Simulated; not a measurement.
# CeIn3, PBE: a self-consistent calculation at fixed positions

Program: an electronic-structure code (development build), plane waves with its own PAW datasets. The cell is strained, with displaced atoms. It was generated, and needn't be a real material.

## Input

Lengths are in Å, energies in eV and positions fractional. Keys for the starting density, mixing and convergence are left out.

```yaml
crystal:
  lattice:
    - [4.722882, -0.059558, 0.093652]
    - [-0.059558, 4.59445, 0.086578]
    - [0.093652, 0.086578, 4.69898]
  atoms:
    - { symbol: Ce, position: [0.058157, 0.976574, 0.984079] }
    - { symbol: In, position: [0.015843, 0.485256, 0.485741] }
    - { symbol: In, position: [0.461032, 0.049554, 0.533658] }
    - { symbol: In, position: [0.568826, 0.549194, 0.992787] }
kpoints:
  mp_grid: { grid: [4, 4, 4], shift: [0.5, 0.5, 0.5] }
magnetization:
  spin_polarized: false
scf:
  occupations: { method: fermi_dirac }
  lower_state_search: "off"
hamiltonian:
  pseudopotentials: { kind: paw }
  xc: pbe
basis:
  ecutwfc: 420
```

## Result

- Free energy: -23369.9818 eV per cell, -5842.4955 eV per atom (its zero depends on the PAW datasets)
- Energy extrapolated to zero smearing: -23369.8706 eV per cell
- Valence electrons: 51
- k-points at the start of the run: 32
- Spin: not polarised

Electrons near each atom are the smooth valence density's integral over a sphere (radii in Å: Ce 1.40, In 1.40). The spheres may overlap, only waves up to 11 Å⁻¹ are summed, and the values aren't ionic charges.

| Atom | Electrons |
|---|---|
| Ce 1 | 9.44 |
| In 2 | 11.51 |
| In 3 | 11.55 |
| In 4 | 11.51 |

Long-wave Fourier components of the smooth valence density, as its integral over the cell times exp(-iG·r), in electrons:

| h k l | d, Å | Re | Im |
|---|---|---|---|
| 1 0 0 | 4.719 | -1.58 | -2.07 |
| 0 0 1 | 4.694 | -2.03 | 2.49 |
| 0 1 0 | 4.591 | -2.37 | 0.22 |
| 1 0 1 | 3.397 | -2.46 | 2.08 |
| 0 1 1 | 3.346 | -1.82 | 9.14 |
| 1 -1 0 | 3.335 | -2.29 | -6.45 |
| 1 0 -1 | 3.262 | -3.35 | 6.50 |
| 1 1 0 | 3.248 | -5.24 | -5.99 |
| 0 1 -1 | 3.221 | -2.47 | 3.84 |
| 1 1 1 | 2.742 | 22.7 | -6.22 |
| 1 -1 1 | 2.720 | 23.6 | -0.41 |
| 1 -1 -1 | 2.717 | 21.3 | -0.44 |
| 1 1 -1 | 2.605 | 20.8 | -5.38 |
| 2 0 0 | 2.359 | 16.7 | -4.64 |

This state isn't known to be the ground state.
